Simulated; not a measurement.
# Cu4SnLi, PBE0: a self-consistent calculation at fixed positions

Program: an electronic-structure code (development build), plane waves with its own PAW datasets. The cell is a known structure type with other elements put in, then strained and with its atoms displaced. It was generated, and needn't be a real material.

## Input

Lengths are in Å, energies in eV and positions fractional. Keys for the starting density, mixing and convergence are left out.

```yaml
crystal:
  lattice:
    - [-0.069993, 3.553246, 3.420997]
    - [3.392303, -0.005142, 3.356146]
    - [3.372875, 3.468967, 0.014286]
  atoms:
    - { symbol: Cu, position: [0.593519, 0.641414, 0.607743] }
    - { symbol: Cu, position: [0.1159, 0.607501, 0.681354] }
    - { symbol: Cu, position: [0.667764, 0.660417, 0.078232] }
    - { symbol: Cu, position: [0.646958, 0.101925, 0.588006] }
    - { symbol: Sn, position: [0.975442, 0.021789, 0.011108] }
    - { symbol: Li, position: [0.269683, 0.242838, 0.275662] }
kpoints:
  mp_grid: { grid: [3, 3, 3], shift: [0, 0, 0] }
magnetization:
  spin_polarized: false
scf:
  occupations: { method: fermi_dirac }
hamiltonian:
  pseudopotentials: { kind: paw }
  xc: pbe0
basis:
  ecutwfc: 420
```

## Result

The hybrid ran on the mesh above. Its free energy and density were then corrected to a 5×5×5 mesh, by adding the change that a PBE run showed between the two meshes.

- Free energy: -32729.0134 eV per cell, -5454.8356 eV per atom (its zero depends on the PAW datasets)
- Valence electrons: 93
- k-points at the start of the run: 14
- Spin: not polarised

Electrons near each atom are the smooth valence density's integral over a sphere (radii in Å: Cu 1.40, Sn 1.40, Li 1.40). The spheres may overlap, only waves up to 11 Å⁻¹ are summed, and the values aren't ionic charges.

| Atom | Electrons |
|---|---|
| Cu 1 | 18.88 |
| Cu 2 | 19.06 |
| Cu 3 | 19.12 |
| Cu 4 | 18.94 |
| Sn 5 | 12.37 |
| Li 6 | 2.78 |

Long-wave Fourier components of the smooth valence density, as its integral over the cell times exp(-iG·r), in electrons:

| h k l | d, Å | Re | Im |
|---|---|---|---|
| 1 0 0 | 4.052 | -9.60 | 24.7 |
| 0 1 0 | 3.950 | -8.54 | 23.2 |
| 1 1 1 | 3.944 | -15.9 | -16.8 |
| 0 0 1 | 3.924 | -9.32 | 22.8 |
| 1 0 1 | 3.512 | 17.6 | 1.47 |
| 0 1 1 | 3.417 | -3.60 | -2.32 |
| 1 1 0 | 3.381 | -1.50 | 1.99 |
| 1 -1 0 | 2.481 | 8.10 | 9.38 |
| 2 1 1 | 2.464 | 7.93 | -7.97 |
| 1 0 -1 | 2.421 | 10.2 | -0.32 |
| 1 1 2 | 2.418 | 5.46 | -7.49 |
| 0 1 -1 | 2.408 | 8.23 | 10.6 |
| 1 2 1 | 2.386 | 7.74 | -13.9 |
| 2 0 1 | 2.137 | 18.3 | 22.4 |

This state isn't known to be the ground state.
